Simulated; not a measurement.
# Cl2H2Ca2, PBE: a self-consistent calculation at fixed positions

Program: an electronic-structure code (development build), plane waves with its own PAW datasets. The cell is strained, with displaced atoms. It was generated, and needn't be a real material.

## Input

Lengths are in Å, energies in eV and positions fractional. Keys for the starting density, mixing and convergence are left out.

```yaml
crystal:
  lattice:
    - [3.883892, -0.001493, 0.081801]
    - [-0.001493, 3.753365, 0.006079]
    - [0.145493, 0.010813, 6.741257]
  atoms:
    - { symbol: Cl, position: [0.265158, 0.275359, 0.69481] }
    - { symbol: Cl, position: [0.752174, 0.771759, 0.349223] }
    - { symbol: H, position: [0.726391, 0.226762, 0.023722] }
    - { symbol: H, position: [0.204401, 0.754, 0.989183] }
    - { symbol: Ca, position: [0.329268, 0.323502, 0.220437] }
    - { symbol: Ca, position: [0.703912, 0.736201, 0.818889] }
kpoints:
  mp_grid: { grid: [5, 5, 3], shift: [0.0, 0.5, 0.0] }
magnetization:
  spin_polarized: false
scf:
  occupations: { method: fermi_dirac, width: 0.1152 }
  lower_state_search: "off"
hamiltonian:
  pseudopotentials: { kind: paw }
  xc: pbe
basis:
  ecutwfc: 420
```

## Result

- Free energy: -5832.6445 eV per cell, -972.1074 eV per atom (its zero depends on the PAW datasets)
- Energy extrapolated to zero smearing: -5832.6445 eV per cell
- Valence electrons: 36
- k-points at the start of the run: 38
- Spin: not polarised

Electrons near each atom are the smooth valence density's integral over a sphere (radii in Å: Cl 1.28, H 0.66, Ca 1.40). The spheres may overlap, only waves up to 11 Å⁻¹ are summed, and the values aren't ionic charges.

| Atom | Electrons |
|---|---|
| Cl 1 | 6.29 |
| Cl 2 | 6.30 |
| H 3 | 0.68 |
| H 4 | 0.67 |
| Ca 5 | 8.52 |
| Ca 6 | 8.50 |

Long-wave Fourier components of the smooth valence density, as its integral over the cell times exp(-iG·r), in electrons:

| h k l | d, Å | Re | Im |
|---|---|---|---|
| 0 0 1 | 6.737 | 1.57 | 0.09 |
| 1 0 0 | 3.881 | -5.48 | 0.58 |
| 0 1 0 | 3.753 | -3.51 | 0.69 |
| 1 0 1 | 3.427 | -4.33 | 1.41 |
| 0 0 2 | 3.368 | -12.4 | 3.56 |
| 1 0 -1 | 3.303 | 2.21 | -0.41 |
| 0 1 1 | 3.283 | -4.69 | 1.70 |
| 0 1 -1 | 3.274 | 3.35 | -0.54 |
| 1 -1 0 | 2.699 | 14.6 | 1.17 |
| 1 1 0 | 2.697 | -12.1 | 3.92 |
| 1 0 2 | 2.599 | -5.93 | 2.25 |
| 1 1 1 | 2.532 | 6.56 | -1.75 |
| 1 -1 1 | 2.530 | -1.89 | -0.13 |
| 0 1 2 | 2.511 | -6.96 | 3.09 |

This state isn't known to be the ground state.
